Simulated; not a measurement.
# Bi6Cl2O8, PBE: a self-consistent calculation at fixed positions

Program: an electronic-structure code (development build), plane waves with its own PAW datasets. The cell is strained, with displaced atoms. It was generated, and needn't be a real material.

## Input

Lengths are in Å, energies in eV and positions fractional. Keys for the starting density, mixing and convergence are left out.

```yaml
crystal:
  lattice:
    - [0.024388, 5.589931, -0.001795]
    - [5.637976, 0.024594, 0.059986]
    - [-2.660237, 2.786686, -9.126686]
  atoms:
    - { symbol: Bi, position: [0.674029, 0.265237, 0.999126] }
    - { symbol: Bi, position: [0.325852, 0.717099, 0.982722] }
    - { symbol: Bi, position: [0.350824, 0.043287, 0.710931] }
    - { symbol: Bi, position: [0.072962, 0.441968, 0.280773] }
    - { symbol: Bi, position: [0.640318, 0.927772, 0.283475] }
    - { symbol: Bi, position: [0.945933, 0.580095, 0.694033] }
    - { symbol: Cl, position: [0.526157, 0.513142, 0.502261] }
    - { symbol: Cl, position: [0.005641, 0.008823, 0.503917] }
    - { symbol: O, position: [0.147314, 0.400877, 0.82715] }
    - { symbol: O, position: [0.950953, 0.100296, 0.18253] }
    - { symbol: O, position: [0.863249, 0.589669, 0.180167] }
    - { symbol: O, position: [0.038999, 0.90489, 0.841586] }
    - { symbol: O, position: [0.598639, 0.505578, 0.875649] }
    - { symbol: O, position: [0.474617, 0.006041, 0.151698] }
    - { symbol: O, position: [0.352319, 0.457244, 0.135439] }
    - { symbol: O, position: [0.50447, 0.995772, 0.878567] }
kpoints:
  mp_grid: { grid: [4, 4, 2], shift: [0.0, 0.0, 0.0] }
magnetization:
  spin_polarized: false
scf:
  occupations: { method: fermi_dirac }
  lower_state_search: "off"
hamiltonian:
  pseudopotentials: { kind: paw }
  xc: pbe
basis:
  ecutwfc: 420
```

## Result

- Free energy: -81072.6180 eV per cell, -5067.0386 eV per atom (its zero depends on the PAW datasets)
- Energy extrapolated to zero smearing: -81072.6179 eV per cell
- Valence electrons: 152
- k-points at the start of the run: 20
- Spin: not polarised

Electrons near each atom are the smooth valence density's integral over a sphere (radii in Å: Bi 1.40, Cl 1.28, O 0.95). The spheres may overlap, only waves up to 11 Å⁻¹ are summed, and the values aren't ionic charges.

| Atom | Electrons |
|---|---|
| Bi 1 | 12.98 |
| Bi 2 | 13.26 |
| Bi 3 | 12.81 |
| Bi 4 | 13.35 |
| Bi 5 | 13.09 |
| Bi 6 | 12.58 |
| Cl 7 | 6.19 |
| Cl 8 | 6.18 |
| O 9 | 5.61 |
| O 10 | 5.66 |
| O 11 | 5.73 |
| O 12 | 5.63 |
| O 13 | 5.91 |
| O 14 | 5.74 |
| O 15 | 5.95 |
| O 16 | 5.76 |

Long-wave Fourier components of the smooth valence density, as its integral over the cell times exp(-iG·r), in electrons:

| h k l | d, Å | Re | Im |
|---|---|---|---|
| 0 0 1 | 9.097 | 27.2 | -0.59 |
| 0 1 0 | 5.394 | -2.69 | 1.61 |
| 0 1 -1 | 5.377 | 1.26 | -3.58 |
| 1 0 1 | 5.344 | -3.26 | -2.68 |
| 1 0 0 | 5.342 | -4.59 | -2.80 |
| 0 0 2 | 4.548 | -20.0 | 0.00 |
| 0 1 1 | 4.141 | -6.06 | -1.53 |
| 0 1 -2 | 4.118 | -1.78 | -2.55 |
| 1 0 2 | 4.112 | -21.7 | -1.67 |
| 1 0 -1 | 4.109 | -28.2 | -1.19 |
| 1 1 0 | 3.987 | -12.7 | 1.15 |
| 1 -1 1 | 3.952 | 14.1 | 1.86 |
| 1 1 1 | 3.658 | 24.1 | 7.97 |
| 1 1 -1 | 3.646 | 6.85 | -1.30 |

This state isn't known to be the ground state.
